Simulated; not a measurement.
# Fe2F4SrRh, r2SCAN +U: a self-consistent calculation at fixed positions

Program: an electronic-structure code (development build), plane waves with its own PAW datasets. The cell is a stack of two films. It was generated, and needn't be a real material.

## Input

Lengths are in Å, energies in eV and positions fractional. Keys for the starting density, mixing and convergence are left out.

```yaml
crystal:
  lattice:
    - [4.153944, -0.056894, -0.029535]
    - [-0.047426, 3.416051, 0.055605]
    - [-0.060387, 0.136386, 8.524731]
  atoms:
    - { symbol: Fe, position: [0.530691, 0.663088, 0.532274] }
    - { symbol: Fe, position: [0.018343, 0.163624, 0.236785] }
    - { symbol: F, position: [0.821059, 0.675727, 0.115335] }
    - { symbol: F, position: [0.326646, 0.161397, 0.052934] }
    - { symbol: F, position: [0.220851, 0.662423, 0.354592] }
    - { symbol: F, position: [0.73193, 0.174127, 0.413044] }
    - { symbol: Sr, position: [0.860083, 0.760451, 0.895137] }
    - { symbol: Rh, position: [0.366948, 0.252037, 0.699183] }
kpoints:
  mp_grid: { grid: [4, 5, 2], shift: [0.5, 0.5, 0.0] }
magnetization:
  spin_polarized: true
scf:
  occupations: { method: fermi_dirac }
hamiltonian:
  pseudopotentials: { kind: paw }
  xc: r2scan
  hubbard:
    projectors: all-electron-ortho-atomic
    sites:
      - { species: Fe, l: d, u_eff: 1.87 }
      - { species: Rh, l: d, u_eff: 1.42 }
basis:
  ecutwfc: 500
```

## Result

- Free energy: -22180.5200 eV per cell, -2772.5650 eV per atom (its zero depends on the PAW datasets)
- Energy extrapolated to zero smearing: -22180.5079 eV per cell
- Valence electrons: 87
- k-points at the start of the run: 20
- Spin: collinear
- Total spin moment of the cell: about 0.7 μB

Electrons near each atom are the smooth valence density's integral over a sphere (radii in Å: Fe 1.40, F 0.96, Sr 1.40, Rh 1.40). The spheres may overlap, only waves up to 11 Å⁻¹ are summed, and the values aren't ionic charges. The spin moments are the program's own, from other spheres that don't overlap.

| Atom | Electrons | Spin moment, μB |
|---|---|---|
| Fe 1 | 15.71 | 3.45 |
| Fe 2 | 15.31 | -3.38 |
| F 3 | 6.86 | -0.04 |
| F 4 | 6.72 | -0.04 |
| F 5 | 6.77 | 0.00 |
| F 6 | 6.78 | -0.01 |
| Sr 7 | 8.44 | 0.00 |
| Rh 8 | 16.50 | 0.66 |

Long-wave Fourier components of the smooth valence density, as its integral over the cell times exp(-iG·r), in electrons:

| h k l | d, Å | Re | Im |
|---|---|---|---|
| 0 0 1 | 8.521 | -10.1 | -7.03 |
| 0 0 2 | 4.260 | -3.22 | -7.88 |
| 1 0 0 | 4.152 | -4.68 | -3.91 |
| 1 0 -1 | 3.753 | 13.4 | 23.6 |
| 1 0 1 | 3.713 | 22.1 | -20.3 |
| 0 1 0 | 3.414 | 0.21 | -6.54 |
| 0 1 1 | 3.204 | 5.98 | -7.88 |
| 0 1 -1 | 3.135 | 8.43 | 3.08 |
| 1 0 -2 | 2.994 | -11.5 | 1.55 |
| 1 0 2 | 2.954 | -21.9 | 20.3 |
| 0 0 3 | 2.840 | 0.35 | -1.39 |
| 0 1 2 | 2.707 | -12.6 | 21.8 |
| 1 -1 0 | 2.673 | 20.3 | 2.54 |
| 0 1 -2 | 2.623 | -0.72 | 17.8 |

This state isn't known to be the ground state.
